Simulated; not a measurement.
# C10B6, r2SCAN: a self-consistent calculation at fixed positions

Program: an electronic-structure code (development build), plane waves with its own PAW datasets. The cell is a known structure type with other elements put in, then strained and with its atoms displaced. It was generated, and needn't be a real material.

## Input

Lengths are in Å, energies in eV and positions fractional. Keys for the starting density, mixing and convergence are left out.

```yaml
crystal:
  lattice:
    - [-0.019514, 4.654612, -0.035579]
    - [4.636986, -0.019514, -0.000197]
    - [2.308923, 2.351299, -4.410536]
  atoms:
    - { symbol: C, position: [0.993284, 0.007267, 0.991794] }
    - { symbol: C, position: [0.484416, 0.490824, 0.999282] }
    - { symbol: C, position: [0.820008, 0.315189, 0.704722] }
    - { symbol: C, position: [0.304703, 0.486139, 0.718365] }
    - { symbol: C, position: [0.490176, 0.986485, 0.697391] }
    - { symbol: C, position: [0.979856, 0.813682, 0.699934] }
    - { symbol: C, position: [0.689261, 0.514286, 0.29549] }
    - { symbol: C, position: [0.189059, 0.683963, 0.297555] }
    - { symbol: C, position: [0.017723, 0.216386, 0.282158] }
    - { symbol: C, position: [0.514423, 0.002573, 0.299333] }
    - { symbol: B, position: [0.268444, 0.277936, 0.487669] }
    - { symbol: B, position: [0.745233, 0.759354, 0.498934] }
    - { symbol: B, position: [0.892928, 0.389542, 0.015023] }
    - { symbol: B, position: [0.374244, 0.146735, 0.991922] }
    - { symbol: B, position: [0.123396, 0.647893, 0.985134] }
    - { symbol: B, position: [0.611758, 0.867107, 0.017227] }
kpoints:
  mp_grid: { grid: [5, 5, 4], shift: [0.0, 0.5, 0.0] }
magnetization:
  spin_polarized: false
scf:
  occupations: { method: fermi_dirac }
  lower_state_search: "off"
hamiltonian:
  pseudopotentials: { kind: paw }
  xc: r2scan
basis:
  ecutwfc: 500
```

## Result

- Free energy: -3403.5031 eV per cell, -212.7189 eV per atom (its zero depends on the PAW datasets)
- Energy extrapolated to zero smearing: -3403.4309 eV per cell
- Valence electrons: 58
- k-points at the start of the run: 51
- Spin: not polarised

Electrons near each atom are the smooth valence density's integral over a sphere (radii in Å: C 1.06, B 1.15). The spheres may overlap, only waves up to 11 Å⁻¹ are summed, and the values aren't ionic charges.

| Atom | Electrons |
|---|---|
| C 1 | 3.84 |
| C 2 | 3.87 |
| C 3 | 3.68 |
| C 4 | 3.89 |
| C 5 | 3.75 |
| C 6 | 3.70 |
| C 7 | 3.86 |
| C 8 | 3.78 |
| C 9 | 3.85 |
| C 10 | 3.75 |
| B 11 | 3.05 |
| B 12 | 3.03 |
| B 13 | 3.96 |
| B 14 | 3.72 |
| B 15 | 3.99 |
| B 16 | 3.67 |

Long-wave Fourier components of the smooth valence density, as its integral over the cell times exp(-iG·r), in electrons:

| h k l | d, Å | Re | Im |
|---|---|---|---|
| 0 0 1 | 4.392 | 3.46 | -0.18 |
| 1 0 1 | 4.139 | 0.82 | -0.33 |
| 0 1 1 | 4.101 | -0.38 | 0.00 |
| 0 1 0 | 4.100 | -1.01 | -0.03 |
| 1 0 0 | 4.087 | 0.03 | -0.41 |
| 1 -1 0 | 3.299 | -0.71 | 0.99 |
| 1 1 1 | 3.271 | -0.93 | 0.54 |
| 1 -1 1 | 2.651 | 1.50 | 0.42 |
| 1 1 2 | 2.637 | 0.22 | 1.15 |
| 1 -1 -1 | 2.624 | 0.95 | -0.19 |
| 1 1 0 | 2.610 | 0.22 | 0.46 |
| 1 0 2 | 2.496 | 0.56 | -0.32 |
| 0 1 2 | 2.476 | 0.24 | -0.38 |
| 0 1 -1 | 2.476 | -0.07 | -0.63 |

This state isn't known to be the ground state.
